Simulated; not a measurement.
# O3Fe2, r2SCAN +U: a self-consistent calculation at fixed positions

Program: an electronic-structure code (development build), plane waves with its own PAW datasets. The cell is a crystal's, with a point defect. It was generated, and needn't be a real material.

## Input

Lengths are in Å, energies in eV and positions fractional. Keys for the starting density, mixing and convergence are left out.

```yaml
crystal:
  lattice:
    - [3.007033, 0.017087, -0.041369]
    - [-1.488718, 2.650573, -0.039536]
    - [-0.105601, -0.177505, 7.914169]
  atoms:
    - { symbol: O, position: [0.331341, 0.653807, 0.669203] }
    - { symbol: O, position: [0.667114, 0.331558, 0.334564] }
    - { symbol: O, position: [0.986938, 0.002567, 0.007644] }
    - { symbol: Fe, position: [0.324294, 0.646857, 0.17176], spin: 4.0 }
    - { symbol: Fe, position: [0.643562, 0.33249, 0.837299], spin: -4.0 }
kpoints:
  mp_grid: { grid: [7, 7, 3], shift: [0.0, 0.0, 0.5] }
magnetization:
  spin_polarized: true
scf:
  occupations: { method: fermi_dirac, width: 0.083 }
hamiltonian:
  pseudopotentials: { kind: paw }
  xc: r2scan
  hubbard:
    projectors: all-electron-ortho-atomic
    sites: [{ species: Fe, l: d, u_eff: 5.32 }]
basis:
  ecutwfc: 500
```

## Result

- Free energy: -10670.1357 eV per cell, -2134.0271 eV per atom (its zero depends on the PAW datasets)
- Energy extrapolated to zero smearing: -10670.1357 eV per cell
- Valence electrons: 50
- k-points at the start of the run: 74
- Spin: collinear
- Total spin moment of the cell: about 0.0 μB

Electrons near each atom are the smooth valence density's integral over a sphere (radii in Å: O 0.95, Fe 1.40). The spheres may overlap, only waves up to 11 Å⁻¹ are summed, and the values aren't ionic charges. The spin moments are the program's own, from other spheres that don't overlap.

| Atom | Electrons | Spin moment, μB |
|---|---|---|
| O 1 | 5.44 | -0.68 |
| O 2 | 5.47 | 0.64 |
| O 3 | 5.74 | 0.00 |
| Fe 4 | 15.13 | 3.89 |
| Fe 5 | 15.07 | -3.87 |

Long-wave Fourier components of the smooth valence density, as its integral over the cell times exp(-iG·r), in electrons:

| h k l | d, Å | Re | Im |
|---|---|---|---|
| 0 0 1 | 7.906 | 14.7 | -0.64 |
| 0 0 2 | 3.953 | -12.9 | 0.37 |
| 0 1 0 | 2.657 | -11.6 | -1.03 |
| 0 0 3 | 2.635 | -8.63 | 0.89 |
| 1 0 0 | 2.628 | -10.9 | -0.78 |
| 1 -1 0 | 2.605 | -8.09 | 0.23 |
| 0 1 -1 | 2.553 | -8.33 | -1.31 |
| 1 0 -1 | 2.529 | 9.16 | 1.65 |
| 0 1 1 | 2.485 | 9.17 | -0.04 |
| 1 -1 -1 | 2.475 | -8.27 | -0.92 |
| 1 -1 1 | 2.473 | 11.5 | 0.51 |
| 1 0 1 | 2.461 | -8.29 | -1.35 |
| 0 1 -2 | 2.252 | -7.65 | -0.91 |
| 1 0 -2 | 2.236 | 28.5 | 3.71 |

This state isn't known to be the ground state.
